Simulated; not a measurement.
# Na8O6Si2, r2SCAN: a self-consistent calculation at fixed positions

Program: an electronic-structure code (development build), plane waves with its own PAW datasets. The cell is a known structure type with other elements put in, then strained and with its atoms displaced. It was generated, and needn't be a real material.

## Input

Lengths are in Å, energies in eV and positions fractional. Keys for the starting density, mixing and convergence are left out.

```yaml
crystal:
  lattice:
    - [-0.123695, 6.053852, 0.140463]
    - [5.672911, -3.145188, -0.158963]
    - [3.49033, -0.252557, -7.740785]
  atoms:
    - { symbol: Na, position: [0.326835, 0.320457, 0.499941] }
    - { symbol: Na, position: [0.999674, 0.271544, 0.016356] }
    - { symbol: O, position: [0.337585, 0.663667, 0.874087] }
    - { symbol: O, position: [0.339246, 0.665298, 0.371093] }
    - { symbol: Na, position: [0.944068, 0.573664, 0.338048] }
    - { symbol: Na, position: [0.619529, 0.554639, 0.829244] }
    - { symbol: Si, position: [0.645845, 0.995029, 0.710745] }
    - { symbol: Si, position: [0.361659, 0.029215, 0.209805] }
    - { symbol: O, position: [0.926376, 0.963286, 0.626257] }
    - { symbol: O, position: [0.032324, 0.971431, 0.152575] }
    - { symbol: Na, position: [0.714007, 0.814654, 0.438933] }
    - { symbol: Na, position: [0.091753, 0.820411, 0.932332] }
    - { symbol: O, position: [0.714107, 0.343049, 0.627975] }
    - { symbol: O, position: [0.653008, 0.31627, 0.15037] }
    - { symbol: Na, position: [0.12269, 0.693964, 0.601743] }
    - { symbol: Na, position: [0.552539, 0.689818, 0.113051] }
kpoints:
  mp_grid: { grid: [4, 4, 3], shift: [0.0, 0.0, 0.0] }
magnetization:
  spin_polarized: false
scf:
  occupations: { method: fermi_dirac, width: 0.0116 }
  lower_state_search: "off"
hamiltonian:
  pseudopotentials: { kind: paw }
  xc: r2scan
basis:
  ecutwfc: 500
```

## Result

- Free energy: -16602.6316 eV per cell, -1037.6645 eV per atom (its zero depends on the PAW datasets)
- Energy extrapolated to zero smearing: -16602.6316 eV per cell
- Valence electrons: 116
- k-points at the start of the run: 26
- Spin: not polarised

Electrons near each atom are the smooth valence density's integral over a sphere (radii in Å: Na 1.40, O 0.95, Si 1.40). The spheres may overlap, only waves up to 11 Å⁻¹ are summed, and the values aren't ionic charges.

| Atom | Electrons |
|---|---|
| Na 1 | 8.56 |
| Na 2 | 8.69 |
| O 3 | 5.64 |
| O 4 | 5.64 |
| Na 5 | 8.56 |
| Na 6 | 8.46 |
| Si 7 | 3.47 |
| Si 8 | 4.01 |
| O 9 | 5.61 |
| O 10 | 5.67 |
| Na 11 | 8.52 |
| Na 12 | 8.29 |
| O 13 | 5.61 |
| O 14 | 5.68 |
| Na 15 | 8.35 |
| Na 16 | 8.32 |

Long-wave Fourier components of the smooth valence density, as its integral over the cell times exp(-iG·r), in electrons:

| h k l | d, Å | Re | Im |
|---|---|---|---|
| 0 0 1 | 7.679 | -2.34 | -1.99 |
| 0 1 1 | 5.425 | 1.46 | -2.91 |
| 1 -1 0 | 5.237 | 7.87 | -1.62 |
| 1 0 0 | 5.153 | 5.90 | 3.47 |
| 0 1 0 | 5.078 | -13.1 | 22.0 |
| 1 -1 -1 | 4.965 | -1.84 | 2.73 |
| 1 0 1 | 4.677 | 1.48 | -0.57 |
| 0 1 2 | 3.981 | -17.2 | -17.3 |
| 1 0 -1 | 3.967 | -0.31 | -1.12 |
| 1 -1 1 | 3.884 | 3.05 | 2.32 |
| 0 0 2 | 3.839 | 13.7 | -3.82 |
| 0 1 -1 | 3.592 | 3.50 | -0.99 |
| 1 -1 -2 | 3.567 | 12.2 | 11.9 |
| 1 0 2 | 3.377 | 15.1 | -14.0 |

This state isn't known to be the ground state.
